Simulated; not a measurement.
# SnSe4Cu2Zn, r2SCAN: a self-consistent calculation at fixed positions

Program: an electronic-structure code (development build), plane waves with its own PAW datasets. The cell is a slab in vacuum. It was generated, and needn't be a real material.

## Input

Lengths are in Å, energies in eV and positions fractional. Keys for the starting density, mixing and convergence are left out.

```yaml
crystal:
  lattice:
    - [5.782986, 0.0, 0.0]
    - [0.003255, -5.848607, 0.0]
    - [0.0, 0.0, 18.103253]
  atoms:
    - { symbol: Sn, position: [0.933328, 0.93002, 0.279354], spin: 0.0 }
    - { symbol: Se, position: [0.702282, 0.683749, 0.039447], spin: 0.0 }
    - { symbol: Se, position: [0.206121, 0.690279, 0.195629], spin: 0.0 }
    - { symbol: Se, position: [0.177683, 0.162727, 0.042053], spin: 0.0 }
    - { symbol: Se, position: [0.680338, 0.205374, 0.193385], spin: 0.0 }
    - { symbol: Cu, position: [0.431844, 0.929719, 0.115784], spin: 1.0 }
    - { symbol: Cu, position: [0.92848, 0.4552, 0.116779], spin: 1.0 }
    - { symbol: Zn, position: [0.441968, 0.434787, 0.277662], spin: 0.0 }
kpoints:
  mp_grid: { grid: [3, 3, 1], shift: [0.0, 0.5, 0.0] }
magnetization:
  spin_polarized: true
scf:
  occupations: { method: fermi_dirac, width: 0.0232 }
hamiltonian:
  pseudopotentials: { kind: paw }
  xc: r2scan
basis:
  ecutwfc: 500
```

## Result

- Free energy: -44537.0215 eV per cell, -5567.1277 eV per atom (its zero depends on the PAW datasets)
- Energy extrapolated to zero smearing: -44537.0187 eV per cell
- Valence electrons: 128
- k-points at the start of the run: 5
- Spin: collinear
- Total spin moment of the cell: about 2.0 μB

Electrons near each atom are the smooth valence density's integral over a sphere (radii in Å: Sn 1.40, Se 1.40, Cu 1.40, Zn 1.40). The spheres may overlap, only waves up to 11 Å⁻¹ are summed, and the values aren't ionic charges. The spin moments are the program's own, from other spheres that don't overlap.

| Atom | Electrons | Spin moment, μB |
|---|---|---|
| Sn 1 | 12.07 | -0.02 |
| Se 2 | 14.81 | 0.45 |
| Se 3 | 15.09 | 0.01 |
| Se 4 | 14.75 | 0.53 |
| Se 5 | 15.05 | 0.01 |
| Cu 6 | 18.42 | 0.27 |
| Cu 7 | 18.41 | 0.27 |
| Zn 8 | 10.98 | -0.08 |

Long-wave Fourier components of the smooth valence density, as its integral over the cell times exp(-iG·r), in electrons:

| h k l | d, Å | Re | Im |
|---|---|---|---|
| 0 0 1 | 18.103 | 65.0 | -87.9 |
| 0 0 2 | 9.052 | -15.5 | -62.4 |
| 0 0 3 | 6.034 | -13.1 | -14.8 |
| 0 1 0 | 5.849 | 0.26 | 3.82 |
| 1 0 0 | 5.783 | 0.49 | 1.33 |
| 0 1 1 | 5.565 | 2.33 | 3.03 |
| 0 1 -1 | 5.565 | -1.81 | 1.66 |
| 1 0 1 | 5.509 | 1.05 | 1.52 |
| 1 0 -1 | 5.509 | 0.35 | -0.04 |
| 0 1 2 | 4.912 | 3.64 | 2.02 |
| 0 1 -2 | 4.912 | 0.25 | -0.31 |
| 1 0 2 | 4.873 | 2.29 | 1.82 |
| 1 0 -2 | 4.873 | 2.83 | 0.03 |
| 0 0 4 | 4.526 | 1.33 | -17.2 |

This state isn't known to be the ground state.
